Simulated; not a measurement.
# Cu6Si6Sr3, a composed functional: a self-consistent calculation at fixed positions

Program: an electronic-structure code (development build), plane waves with its own PAW datasets. The cell is a slab in vacuum. It was generated, and needn't be a real material.

## Input

Lengths are in Å, energies in eV and positions fractional. Keys for the starting density, mixing and convergence are left out.

```yaml
crystal:
  lattice:
    - [4.183286, 0.0, 0.0]
    - [2.128117, -5.293992, 0.0]
    - [0.0, 0.0, 27.34918124]
  atoms:
    - { symbol: Cu, position: [0.613222, 0.723871, 0.40655475] }
    - { symbol: Cu, position: [0.493791, 0.052117, 0.52984641] }
    - { symbol: Cu, position: [0.267042, 0.397795, 0.66598055] }
    - { symbol: Cu, position: [0.242641, 0.530651, 0.32240779] }
    - { symbol: Cu, position: [0.116667, 0.894604, 0.4536463] }
    - { symbol: Cu, position: [0.922366, 0.186688, 0.61212563] }
    - { symbol: Si, position: [0.277872, 0.534474, 0.40405884] }
    - { symbol: Si, position: [0.129964, 0.78039, 0.54735717] }
    - { symbol: Si, position: [0.949531, 0.106218, 0.68920459] }
    - { symbol: Si, position: [0.625951, 0.752478, 0.31079541] }
    - { symbol: Si, position: [0.465062, 0.102192, 0.44830905] }
    - { symbol: Si, position: [0.332093, 0.423541, 0.58246614] }
    - { symbol: Sr, position: [0.899617, 0.147003, 0.36035882] }
    - { symbol: Sr, position: [0.762863, 0.430475, 0.50220843] }
    - { symbol: Sr, position: [0.638039, 0.791349, 0.64092302] }
kpoints:
  mp_grid: { grid: [5, 4, 1], shift: [0.0, 0.0, 0.0] }
magnetization:
  spin_polarized: false
scf:
  occupations: { method: fermi_dirac, width: 0.099 }
  lower_state_search: "off"
hamiltonian:
  pseudopotentials: { kind: paw }
  xc:
    exchange: { pbe: { weight: 1.0, kappa: 1.277, mu: 0.2616 } }
    correlation: pbe
efield:
  axis: 3
  dipole_correction: true
  amplitude: -0.118
basis:
  ecutwfc: 420
```

## Result

- Free energy: -54484.4160 eV per cell, -3632.2944 eV per atom (its zero depends on the PAW datasets)
- Energy extrapolated to zero smearing: -54484.2924 eV per cell
- Valence electrons: 168
- k-points at the start of the run: 11
- Spin: not polarised

Electrons near each atom are the smooth valence density's integral over a sphere (radii in Å: Cu 1.40, Si 1.40, Sr 1.40). The spheres may overlap, only waves up to 11 Å⁻¹ are summed, and the values aren't ionic charges.

| Atom | Electrons |
|---|---|
| Cu 1 | 19.02 |
| Cu 2 | 18.75 |
| Cu 3 | 18.47 |
| Cu 4 | 18.62 |
| Cu 5 | 18.92 |
| Cu 6 | 18.76 |
| Si 7 | 3.82 |
| Si 8 | 3.54 |
| Si 9 | 3.24 |
| Si 10 | 3.07 |
| Si 11 | 3.72 |
| Si 12 | 3.76 |
| Sr 13 | 8.13 |
| Sr 14 | 8.24 |
| Sr 15 | 8.16 |

Long-wave Fourier components of the smooth valence density, as its integral over the cell times exp(-iG·r), in electrons:

| h k l | d, Å | Re | Im |
|---|---|---|---|
| 0 0 1 | 27.349 | -124 | -0.95 |
| 0 0 2 | 13.675 | 32.4 | 0.93 |
| 0 0 3 | 9.116 | 31.7 | -2.51 |
| 0 0 4 | 6.837 | -31.7 | 8.52 |
| 0 0 5 | 5.470 | -3.73 | -15.7 |
| 0 1 0 | 5.294 | 2.48 | -1.43 |
| 0 1 1 | 5.197 | 15.5 | 6.61 |
| 0 1 -1 | 5.197 | -43.1 | -9.33 |
| 0 1 2 | 4.937 | -5.90 | -0.04 |
| 0 1 -2 | 4.937 | 74.1 | 14.1 |
| 0 1 3 | 4.578 | -6.28 | -9.84 |
| 0 1 -3 | 4.578 | -68.5 | -9.21 |
| 0 0 6 | 4.558 | 24.4 | 15.1 |
| 0 1 4 | 4.186 | -1.44 | 8.83 |

This state isn't known to be the ground state.
